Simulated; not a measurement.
# Cd3, r2SCAN: a self-consistent calculation at fixed positions

Program: an electronic-structure code (development build), plane waves with its own PAW datasets. The cell is a crystal's, with a point defect. It was generated, and needn't be a real material.

## Input

Lengths are in Å, energies in eV and positions fractional. Keys for the starting density, mixing and convergence are left out.

```yaml
crystal:
  lattice:
    - [-1.904424, 5.746593, 1.916126]
    - [1.92019, 1.923605, 5.739919]
    - [1.917996, 1.918279, -1.9108]
  atoms:
    - { symbol: Cd, position: [0.987661, 0.949266, 0.98468] }
    - { symbol: Cd, position: [0.562001, 0.458863, 0.101293] }
    - { symbol: Cd, position: [0.475114, 0.078704, 0.540705] }
kpoints:
  mp_grid: { grid: [4, 4, 6], shift: [0.0, 0.0, 0.0] }
magnetization:
  spin_polarized: false
scf:
  occupations: { method: fermi_dirac, width: 0.0359 }
  lower_state_search: "off"
hamiltonian:
  pseudopotentials: { kind: paw }
  xc: r2scan
basis:
  ecutwfc: 500
```

## Result

- Free energy: -24803.2592 eV per cell, -8267.7531 eV per atom (its zero depends on the PAW datasets)
- Energy extrapolated to zero smearing: -24803.2556 eV per cell
- Valence electrons: 60
- k-points at the start of the run: 52
- Spin: not polarised

Electrons near each atom are the smooth valence density's integral over a sphere (radii in Å: Cd 1.40). The spheres may overlap, only waves up to 11 Å⁻¹ are summed, and the values aren't ionic charges.

| Atom | Electrons |
|---|---|
| Cd 1 | 18.59 |
| Cd 2 | 18.60 |
| Cd 3 | 18.60 |

Long-wave Fourier components of the smooth valence density, as its integral over the cell times exp(-iG·r), in electrons:

| h k l | d, Å | Re | Im |
|---|---|---|---|
| 1 1 0 | 5.419 | 16.9 | 10.2 |
| 0 1 0 | 5.415 | 15.0 | -7.26 |
| 1 0 0 | 5.409 | -16.0 | 5.26 |
| 1 0 1 | 3.130 | 20.2 | 12.8 |
| 0 0 1 | 3.129 | 11.5 | -3.40 |
| 1 2 0 | 3.129 | -12.5 | 17.5 |
| 2 1 0 | 3.125 | 13.9 | 10.7 |
| 0 1 -1 | 3.125 | -8.56 | -4.47 |
| 1 -1 0 | 3.123 | 13.4 | -20.0 |
| 1 1 1 | 2.714 | 30.4 | -9.73 |
| 2 2 0 | 2.709 | 30.6 | -2.14 |
| 0 2 0 | 2.707 | 27.8 | 3.18 |
| 1 1 -1 | 2.706 | 35.2 | 8.70 |
| 1 -1 1 | 2.705 | 27.4 | -8.93 |

This state isn't known to be the ground state.
